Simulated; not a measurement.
# Br6Si2Cl, a composed functional: a self-consistent calculation at fixed positions

Program: an electronic-structure code (development build), plane waves with its own PAW datasets. The cell is a crystal's, with a point defect. It was generated, and needn't be a real material.

## Input

Lengths are in Å, energies in eV and positions fractional. Keys for the starting density, mixing and convergence are left out.

```yaml
crystal:
  lattice:
    - [3.474314, 6.06157, 0.037518]
    - [3.383241, -6.00876, 0.127004]
    - [2.284584, 0.074651, -7.263012]
  atoms:
    - { symbol: Br, position: [0.759823, 0.75483, 0.762312] }
    - { symbol: Br, position: [0.263013, 0.250292, 0.292326] }
    - { symbol: Br, position: [0.427071, 0.102918, 0.763588] }
    - { symbol: Br, position: [0.857861, 0.554917, 0.250102] }
    - { symbol: Br, position: [0.563224, 0.879659, 0.255599] }
    - { symbol: Br, position: [0.169627, 0.447017, 0.785508] }
    - { symbol: Si, position: [0.478233, 0.47776, 0.659628] }
    - { symbol: Si, position: [0.54521, 0.550916, 0.361397] }
    - { symbol: Cl, position: [0.153788, 0.847408, 0.555878] }
kpoints:
  mp_grid: { grid: [3, 3, 3], shift: [0.5, 0.0, 0.5] }
magnetization:
  spin_polarized: false
scf:
  occupations: { method: fermi_dirac }
  lower_state_search: "off"
hamiltonian:
  pseudopotentials: { kind: paw }
  xc: { exchange: b88, correlation: lda }
basis:
  ecutwfc: 420
```

## Result

- Free energy: -19418.5113 eV per cell, -2157.6124 eV per atom (its zero depends on the PAW datasets)
- Energy extrapolated to zero smearing: -19418.4000 eV per cell
- Valence electrons: 57
- k-points at the start of the run: 14
- Spin: not polarised

Electrons near each atom are the smooth valence density's integral over a sphere (radii in Å: Br 1.40, Si 1.40, Cl 1.28). The spheres may overlap, only waves up to 11 Å⁻¹ are summed, and the values aren't ionic charges.

| Atom | Electrons |
|---|---|
| Br 1 | 6.11 |
| Br 2 | 6.17 |
| Br 3 | 6.04 |
| Br 4 | 6.16 |
| Br 5 | 6.12 |
| Br 6 | 6.22 |
| Si 7 | 3.81 |
| Si 8 | 3.91 |
| Cl 9 | 6.16 |

Long-wave Fourier components of the smooth valence density, as its integral over the cell times exp(-iG·r), in electrons:

| h k l | d, Å | Re | Im |
|---|---|---|---|
| 0 0 1 | 7.315 | -9.08 | 2.38 |
| 1 -1 0 | 6.034 | 7.03 | -5.78 |
| 1 0 0 | 5.809 | -5.95 | -5.31 |
| 0 1 0 | 5.760 | -3.65 | 5.72 |
| 1 0 1 | 5.236 | 5.27 | 5.49 |
| 0 1 1 | 5.151 | -1.82 | -2.13 |
| 1 -1 1 | 4.691 | -0.92 | 5.47 |
| 1 -1 -1 | 4.620 | -2.97 | 4.98 |
| 0 1 -1 | 4.084 | -0.45 | -4.46 |
| 1 0 -1 | 4.077 | -4.32 | 3.16 |
| 0 0 2 | 3.658 | -19.3 | 2.36 |
| 1 0 2 | 3.520 | 5.42 | -4.76 |
| 0 1 2 | 3.479 | 7.23 | -0.67 |
| 2 -1 0 | 3.449 | -2.31 | -1.77 |

This state isn't known to be the ground state.
